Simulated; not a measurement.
# LuO6RuBa2, a composed functional: a self-consistent calculation at fixed positions

Program: an electronic-structure code (development build), plane waves with its own PAW datasets. The cell is disordered. It was generated, and needn't be a real material.

## Input

Lengths are in Å, energies in eV and positions fractional. Keys for the starting density, mixing and convergence are left out.

```yaml
crystal:
  lattice:
    - [4.772173, 0.366175, -0.22555]
    - [-0.818819, 5.422746, -0.888331]
    - [-0.573955, 0.274155, 6.038769]
  atoms:
    - { symbol: Lu, position: [0.936086, 0.754884, 0.395375] }
    - { symbol: O, position: [0.674283, 0.549829, 0.0569] }
    - { symbol: O, position: [0.454967, 0.729652, 0.567539] }
    - { symbol: O, position: [0.083089, 0.374119, 0.4613] }
    - { symbol: O, position: [0.310233, 0.683012, 0.89526] }
    - { symbol: O, position: [0.043001, 0.400312, 0.1649] }
    - { symbol: O, position: [0.068959, 0.139285, 0.604577] }
    - { symbol: Ru, position: [0.332788, 0.295472, 0.904569] }
    - { symbol: Ba, position: [0.560265, 0.230231, 0.415556] }
    - { symbol: Ba, position: [0.806271, 0.951555, 0.900482] }
kpoints:
  mp_grid: { grid: [4, 3, 3], shift: [0.0, 0.0, 0.5] }
magnetization:
  spin_polarized: false
scf:
  occupations: { method: fermi_dirac }
  lower_state_search: "off"
hamiltonian:
  pseudopotentials: { kind: paw }
  xc: { exchange: { pbe: 0.85, rpw86: 0.15 }, correlation: pbe }
basis:
  ecutwfc: 420
```

## Result

- Free energy: -35945.7969 eV per cell, -3594.5797 eV per atom (its zero depends on the PAW datasets)
- Energy extrapolated to zero smearing: -35945.6672 eV per cell
- Valence electrons: 97
- k-points at the start of the run: 19
- Spin: not polarised

Electrons near each atom are the smooth valence density's integral over a sphere (radii in Å: Lu 1.40, O 0.95, Ru 1.40, Ba 1.40). The spheres may overlap, only waves up to 11 Å⁻¹ are summed, and the values aren't ionic charges.

| Atom | Electrons |
|---|---|
| Lu 1 | 22.80 |
| O 2 | 5.49 |
| O 3 | 5.48 |
| O 4 | 5.56 |
| O 5 | 5.39 |
| O 6 | 5.44 |
| O 7 | 5.64 |
| Ru 8 | 14.97 |
| Ba 9 | 7.49 |
| Ba 10 | 7.52 |

Long-wave Fourier components of the smooth valence density, as its integral over the cell times exp(-iG·r), in electrons:

| h k l | d, Å | Re | Im |
|---|---|---|---|
| 0 0 1 | 5.977 | -8.80 | -3.96 |
| 0 1 0 | 5.510 | -8.79 | 4.92 |
| 1 0 0 | 4.731 | 14.0 | -3.00 |
| 0 1 -1 | 4.296 | -16.0 | -21.2 |
| 1 0 -1 | 4.003 | -31.1 | 8.65 |
| 0 1 1 | 3.844 | 2.68 | -6.70 |
| 1 -1 0 | 3.740 | 19.0 | -4.52 |
| 1 0 1 | 3.473 | -4.88 | -21.5 |
| 1 1 0 | 3.456 | -13.1 | 16.9 |
| 1 1 -1 | 3.249 | -4.42 | -11.9 |
| 1 -1 -1 | 3.228 | 17.6 | 2.24 |
| 1 -1 1 | 3.116 | -10.7 | 12.2 |
| 0 0 2 | 2.989 | 21.1 | 23.6 |
| 1 1 1 | 2.787 | 8.75 | 4.39 |

This state isn't known to be the ground state.
